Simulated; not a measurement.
# Ge4Hf4, PBEsol with spin-orbit coupling: a self-consistent calculation at fixed positions

Program: an electronic-structure code (development build), plane waves with its own PAW datasets. The cell is a known structure type with other elements put in, at an estimated volume. It was generated, and needn't be a real material.

## Input

Lengths are in Å, energies in eV and positions fractional. Keys for the starting density, mixing and convergence are left out.

```yaml
crystal:
  lattice:
    - [5.253839, 0.0, 0.0]
    - [0.0, 5.253839, 0.0]
    - [0.0, 0.0, 5.253839]
  atoms:
    - { symbol: Ge, position: [0.845, 0.845, 0.845] }
    - { symbol: Ge, position: [0.655, 0.155, 0.345] }
    - { symbol: Ge, position: [0.345, 0.655, 0.155] }
    - { symbol: Ge, position: [0.155, 0.345, 0.655] }
    - { symbol: Hf, position: [0.155, 0.155, 0.155] }
    - { symbol: Hf, position: [0.345, 0.845, 0.655] }
    - { symbol: Hf, position: [0.655, 0.345, 0.845] }
    - { symbol: Hf, position: [0.845, 0.655, 0.345] }
kpoints:
  mp_grid: { grid: [4, 4, 4], shift: [0.0, 0.0, 0.0] }
magnetization:
  noncollinear: true
  spin_orbit: true
scf:
  occupations: { method: fermi_dirac, width: 0.0964 }
hamiltonian:
  pseudopotentials: { kind: paw_fr }
  xc: pbesol
basis:
  ecutwfc: 420
```

## Result

- Free energy: -79483.5416 eV per cell, -9935.4427 eV per atom (its zero depends on the PAW datasets)
- Energy extrapolated to zero smearing: -79483.4546 eV per cell
- Valence electrons: 160
- k-points at the start of the run: 11
- Spin: spinor wavefunctions, with every site's spin moment under 0.01 μB

Electrons near each atom are the smooth valence density's integral over a sphere (radii in Å: Ge 1.40, Hf 1.40). The spheres may overlap, only waves up to 11 Å⁻¹ are summed, and the values aren't ionic charges.

| Atom | Electrons |
|---|---|
| Ge 1 | 13.16 |
| Ge 2 | 13.16 |
| Ge 3 | 13.16 |
| Ge 4 | 13.16 |
| Hf 5 | 24.05 |
| Hf 6 | 24.05 |
| Hf 7 | 24.05 |
| Hf 8 | 24.05 |

Long-wave Fourier components of the smooth valence density, as the integral over the cell of the density times exp(-iG·r), in electrons:

| h k l | d, Å | Re | Im |
|---|---|---|---|
| 0 1 1 | 3.715 | 0.00 | -16.5 |
| 0 1 -1 | 3.715 | 0.00 | -16.5 |
| 1 0 1 | 3.715 | 0.00 | -16.5 |
| 1 0 -1 | 3.715 | 0.00 | 16.5 |
| 1 1 0 | 3.715 | 0.00 | -16.5 |
| 1 -1 0 | 3.715 | 0.00 | -16.5 |
| 1 1 1 | 3.033 | 19.3 | 17.5 |
| 1 1 -1 | 3.033 | 19.3 | -17.5 |
| 1 -1 1 | 3.033 | 19.3 | -17.5 |
| 1 -1 -1 | 3.033 | 19.3 | 17.5 |
| 0 0 2 | 2.627 | -36.3 | 0.00 |
| 0 2 0 | 2.627 | -36.3 | 0.00 |
| 2 0 0 | 2.627 | -36.3 | 0.00 |
| 0 1 2 | 2.350 | 0.00 | -12.6 |

This state isn't known to be the ground state.
